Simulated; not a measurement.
# Se4Ho2Rb2, PBE: a self-consistent calculation at fixed positions

Program: an electronic-structure code (development build), plane waves with its own PAW datasets. The cell is disordered. It was generated, and needn't be a real material.

## Input

Lengths are in Å, energies in eV and positions fractional. Keys for the starting density, mixing and convergence are left out.

```yaml
crystal:
  lattice:
    - [5.746378, 1.256173, -0.299591]
    - [0.073139, 7.285895, -0.768584]
    - [1.052029, 0.040032, 5.889095]
  atoms:
    - { symbol: Se, position: [0.739075, 0.949088, 0.430241] }
    - { symbol: Se, position: [0.515517, 0.314158, 0.374442] }
    - { symbol: Se, position: [0.904787, 0.117099, 0.77904] }
    - { symbol: Se, position: [0.043165, 0.838252, 0.002346] }
    - { symbol: Ho, position: [0.933338, 0.478087, 0.255478] }
    - { symbol: Ho, position: [0.475742, 0.99443, 0.973942] }
    - { symbol: Rb, position: [0.477835, 0.477321, 0.901876] }
    - { symbol: Rb, position: [0.280546, 0.787901, 0.463033] }
kpoints:
  mp_grid: { grid: [3, 3, 3], shift: [0.0, 0.0, 0.5] }
magnetization:
  spin_polarized: false
scf:
  occupations: { method: fermi_dirac }
  lower_state_search: "off"
hamiltonian:
  pseudopotentials: { kind: paw }
  xc: pbe
basis:
  ecutwfc: 420
```

## Result

- Free energy: -51049.0463 eV per cell, -6381.1308 eV per atom (its zero depends on the PAW datasets)
- Energy extrapolated to zero smearing: -51048.2911 eV per cell
- Valence electrons: 124
- k-points at the start of the run: 14
- Spin: not polarised

Electrons near each atom are the smooth valence density's integral over a sphere (radii in Å: Se 1.40, Ho 1.40, Rb 1.40). The spheres may overlap, only waves up to 11 Å⁻¹ are summed, and the values aren't ionic charges.

| Atom | Electrons |
|---|---|
| Se 1 | 14.94 |
| Se 2 | 14.99 |
| Se 3 | 14.97 |
| Se 4 | 15.02 |
| Ho 5 | 18.84 |
| Ho 6 | 18.88 |
| Rb 7 | 7.55 |
| Rb 8 | 7.56 |

Long-wave Fourier components of the smooth valence density, as its integral over the cell times exp(-iG·r), in electrons:

| h k l | d, Å | Re | Im |
|---|---|---|---|
| 0 1 0 | 7.077 | 21.6 | -1.99 |
| 0 0 1 | 5.889 | 9.93 | -15.2 |
| 1 0 0 | 5.672 | 0.70 | 16.6 |
| 1 1 0 | 5.063 | 5.71 | 19.2 |
| 0 1 -1 | 4.839 | 10.4 | -15.2 |
| 1 0 1 | 4.428 | 10.0 | -13.3 |
| 0 1 1 | 4.268 | 13.1 | 31.7 |
| 1 -1 0 | 3.981 | -17.6 | -6.30 |
| 1 1 1 | 3.922 | 1.74 | 13.3 |
| 1 0 -1 | 3.811 | -0.72 | -11.8 |
| 1 1 -1 | 3.762 | -8.98 | -31.2 |
| 1 -1 1 | 3.606 | -25.9 | 1.62 |
| 0 2 0 | 3.539 | 26.7 | 23.7 |
| 1 2 0 | 3.393 | 0.24 | 9.91 |

This state isn't known to be the ground state.
